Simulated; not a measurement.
# As2SrHg2, r2SCAN: a self-consistent calculation at fixed positions

Program: an electronic-structure code (development build), plane waves with its own PAW datasets. The cell is a known structure type with other elements put in, then strained and with its atoms displaced. It was generated, and needn't be a real material.

## Input

Lengths are in Å, energies in eV and positions fractional. Keys for the starting density, mixing and convergence are left out.

```yaml
crystal:
  lattice:
    - [4.491527, -0.12898, -0.097607]
    - [-2.357464, 4.000589, 0.054365]
    - [-0.164398, 0.010816, 7.972847]
  atoms:
    - { symbol: As, position: [0.337502, 0.667656, 0.250386] }
    - { symbol: As, position: [0.667408, 0.318939, 0.748765] }
    - { symbol: Sr, position: [0.999071, 0.00389, 0.003197] }
    - { symbol: Hg, position: [0.353306, 0.675861, 0.623213] }
    - { symbol: Hg, position: [0.67783, 0.339256, 0.371271] }
kpoints:
  mp_grid: { grid: [5, 5, 3], shift: [0.0, 0.5, 0.5] }
magnetization:
  spin_polarized: false
scf:
  occupations: { method: fermi_dirac, width: 0.0263 }
  lower_state_search: "off"
hamiltonian:
  pseudopotentials: { kind: paw }
  xc: r2scan
basis:
  ecutwfc: 500
```

## Result

- Free energy: -40942.2203 eV per cell, -8188.4441 eV per atom (its zero depends on the PAW datasets)
- Energy extrapolated to zero smearing: -40942.2203 eV per cell
- Valence electrons: 80
- k-points at the start of the run: 38
- Spin: not polarised

Electrons near each atom are the smooth valence density's integral over a sphere (radii in Å: As 1.40, Sr 1.40, Hg 1.40). The spheres may overlap, only waves up to 11 Å⁻¹ are summed, and the values aren't ionic charges.

| Atom | Electrons |
|---|---|
| As 1 | 14.02 |
| As 2 | 14.00 |
| Sr 3 | 7.97 |
| Hg 4 | 18.53 |
| Hg 5 | 18.53 |

Long-wave Fourier components of the smooth valence density, as its integral over the cell times exp(-iG·r), in electrons:

| h k l | d, Å | Re | Im |
|---|---|---|---|
| 0 0 1 | 7.967 | -17.6 | -0.61 |
| 1 -1 0 | 3.994 | -21.1 | 1.65 |
| 0 0 2 | 3.984 | -18.0 | -0.39 |
| 0 1 0 | 3.931 | -19.4 | 0.09 |
| 1 0 0 | 3.802 | -21.3 | 1.71 |
| 1 -1 -1 | 3.626 | 14.0 | -0.43 |
| 0 1 1 | 3.527 | 17.5 | 0.87 |
| 0 1 -1 | 3.524 | 12.8 | -2.57 |
| 1 -1 1 | 3.517 | 16.2 | -0.71 |
| 1 0 -1 | 3.480 | 17.8 | 0.55 |
| 1 0 1 | 3.385 | 13.2 | -1.98 |
| 1 -1 -2 | 2.876 | -5.98 | 1.43 |
| 1 0 -2 | 2.800 | 34.0 | -2.67 |
| 0 1 2 | 2.800 | 33.6 | -0.12 |

This state isn't known to be the ground state.
